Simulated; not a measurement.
# In2Ag2Se4, HSE06: a self-consistent calculation at fixed positions

Program: an electronic-structure code (development build), plane waves with its own PAW datasets. The cell is strained, with displaced atoms. It was generated, and needn't be a real material.

## Input

Lengths are in Å, energies in eV and positions fractional. Keys for the starting density, mixing and convergence are left out.

```yaml
crystal:
  lattice:
    - [-0.081852, 5.991626, -0.03024]
    - [5.954193, -0.081852, -0.010765]
    - [2.946484, 2.983861, -5.768301]
  atoms:
    - { symbol: In, position: [0.510305, 0.494108, 0.994543] }
    - { symbol: In, position: [0.244481, 0.72099, 0.498164] }
    - { symbol: Ag, position: [0.056565, 0.020885, 0.96318] }
    - { symbol: Ag, position: [0.731999, 0.246024, 0.522651] }
    - { symbol: Se, position: [0.393806, 0.393577, 0.757223] }
    - { symbol: Se, position: [0.622845, 0.115008, 0.262202] }
    - { symbol: Se, position: [0.883548, 0.890958, 0.752858] }
    - { symbol: Se, position: [0.125805, 0.603484, 0.262514] }
kpoints:
  mp_grid: { grid: [2, 2, 2], shift: [0, 0, 0] }
magnetization:
  spin_polarized: false
scf:
  occupations: { method: methfessel_paxton, width: 0.2474 }
hamiltonian:
  pseudopotentials: { kind: paw }
  xc: hse06
basis:
  ecutwfc: 420
```

## Result

The hybrid ran on the mesh above. Its free energy and density were then corrected to a 4×4×3 mesh, by adding the change that a PBE run showed between the two meshes.

- Free energy: -48276.4059 eV per cell, -6034.5507 eV per atom (its zero depends on the PAW datasets)
- Valence electrons: 128
- k-points at the start of the run: 8
- Spin: not polarised

Electrons near each atom are the smooth valence density's integral over a sphere (radii in Å: In 1.40, Ag 1.40, Se 1.40). The spheres may overlap, only waves up to 11 Å⁻¹ are summed, and the values aren't ionic charges.

| Atom | Electrons |
|---|---|
| In 1 | 11.61 |
| In 2 | 11.54 |
| Ag 3 | 18.19 |
| Ag 4 | 18.25 |
| Se 5 | 15.41 |
| Se 6 | 15.11 |
| Se 7 | 15.17 |
| Se 8 | 15.24 |

Long-wave Fourier components of the smooth valence density, as the integral over the cell of the density times exp(-iG·r), in electrons:

| h k l | d, Å | Re | Im |
|---|---|---|---|
| 0 0 1 | 5.747 | -1.59 | 6.51 |
| 1 0 1 | 5.334 | 3.70 | -8.26 |
| 0 1 1 | 5.294 | 8.62 | 7.30 |
| 1 0 0 | 5.290 | 2.70 | 1.36 |
| 0 1 0 | 5.278 | 3.65 | -9.29 |
| 1 -1 0 | 4.281 | -0.14 | -1.29 |
| 1 1 1 | 4.165 | 0.46 | 0.60 |
| 1 -1 1 | 3.441 | 48.6 | 44.7 |
| 1 -1 -1 | 3.426 | 43.2 | -52.6 |
| 1 1 2 | 3.389 | 36.4 | -46.2 |
| 1 1 0 | 3.357 | 43.9 | 43.1 |
| 1 0 2 | 3.243 | 9.15 | 5.73 |
| 0 1 2 | 3.228 | 0.73 | -1.81 |
| 0 1 -1 | 3.216 | 4.26 | 0.02 |

This state isn't known to be the ground state.
